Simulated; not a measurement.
# F6Rb2Co, PBE: a self-consistent calculation at fixed positions

Program: an electronic-structure code (development build), plane waves with its own PAW datasets. The cell is disordered. It was generated, and needn't be a real material.

## Input

Lengths are in Å, energies in eV and positions fractional. Keys for the starting density, mixing and convergence are left out.

```yaml
crystal:
  lattice:
    - [4.772143, 0.470993, -0.191566]
    - [-0.038655, 5.133896, 0.451714]
    - [0.700852, 0.430531, 6.267354]
  atoms:
    - { symbol: F, position: [0.305835, 0.397258, 0.837227] }
    - { symbol: F, position: [0.152089, 0.86482, 0.220237] }
    - { symbol: F, position: [0.755672, 0.869731, 0.22798] }
    - { symbol: F, position: [0.901634, 0.044275, 0.390106] }
    - { symbol: F, position: [0.327396, 0.823413, 0.899992] }
    - { symbol: F, position: [0.892293, 0.317324, 0.17933] }
    - { symbol: Rb, position: [0.79992, 0.629925, 0.692701] }
    - { symbol: Rb, position: [0.376302, 0.269604, 0.380635] }
    - { symbol: Co, position: [0.958087, 0.070284, 0.940728], spin: 3.0 }
kpoints:
  mp_grid: { grid: [4, 4, 3], shift: [0.5, 0.5, 0.5] }
magnetization:
  spin_polarized: true
scf:
  occupations: { method: fermi_dirac }
hamiltonian:
  pseudopotentials: { kind: paw }
  xc: pbe
basis:
  ecutwfc: 420
```

## Result

- Free energy: -16502.9247 eV per cell, -1833.6583 eV per atom (its zero depends on the PAW datasets)
- Energy extrapolated to zero smearing: -16502.8534 eV per cell
- Valence electrons: 77
- k-points at the start of the run: 24
- Spin: collinear
- Total spin moment of the cell: about 5.0 μB

Electrons near each atom are the smooth valence density's integral over a sphere (radii in Å: F 0.96, Rb 1.40, Co 1.39). The spheres may overlap, only waves up to 11 Å⁻¹ are summed, and the values aren't ionic charges. The spin moments are the program's own, from other spheres that don't overlap.

| Atom | Electrons | Spin moment, μB |
|---|---|---|
| F 1 | 6.61 | 0.08 |
| F 2 | 6.58 | 0.52 |
| F 3 | 6.60 | 0.49 |
| F 4 | 6.63 | 0.57 |
| F 5 | 6.59 | 0.22 |
| F 6 | 6.64 | 0.28 |
| Rb 7 | 7.49 | 0.01 |
| Rb 8 | 7.48 | 0.00 |
| Co 9 | 15.87 | 2.47 |

Long-wave Fourier components of the smooth valence density, as its integral over the cell times exp(-iG·r), in electrons:

| h k l | d, Å | Re | Im |
|---|---|---|---|
| 0 0 1 | 6.233 | 15.5 | -6.31 |
| 0 1 0 | 5.078 | 17.8 | -4.30 |
| 1 0 0 | 4.771 | 20.2 | 2.20 |
| 0 1 1 | 4.258 | 6.09 | -10.9 |
| 1 0 1 | 3.913 | 16.4 | -9.72 |
| 0 1 -1 | 3.679 | 10.8 | 10.1 |
| 1 0 -1 | 3.675 | 3.57 | 1.28 |
| 1 1 0 | 3.617 | 15.7 | 0.16 |
| 1 1 1 | 3.362 | 17.2 | -11.7 |
| 1 -1 0 | 3.352 | 16.4 | 9.78 |
| 0 0 2 | 3.116 | -7.44 | 17.8 |
| 1 -1 -1 | 3.019 | -0.11 | 6.32 |
| 1 1 -1 | 2.937 | 11.0 | -5.15 |
| 1 -1 1 | 2.890 | -1.34 | 12.8 |

This state isn't known to be the ground state.
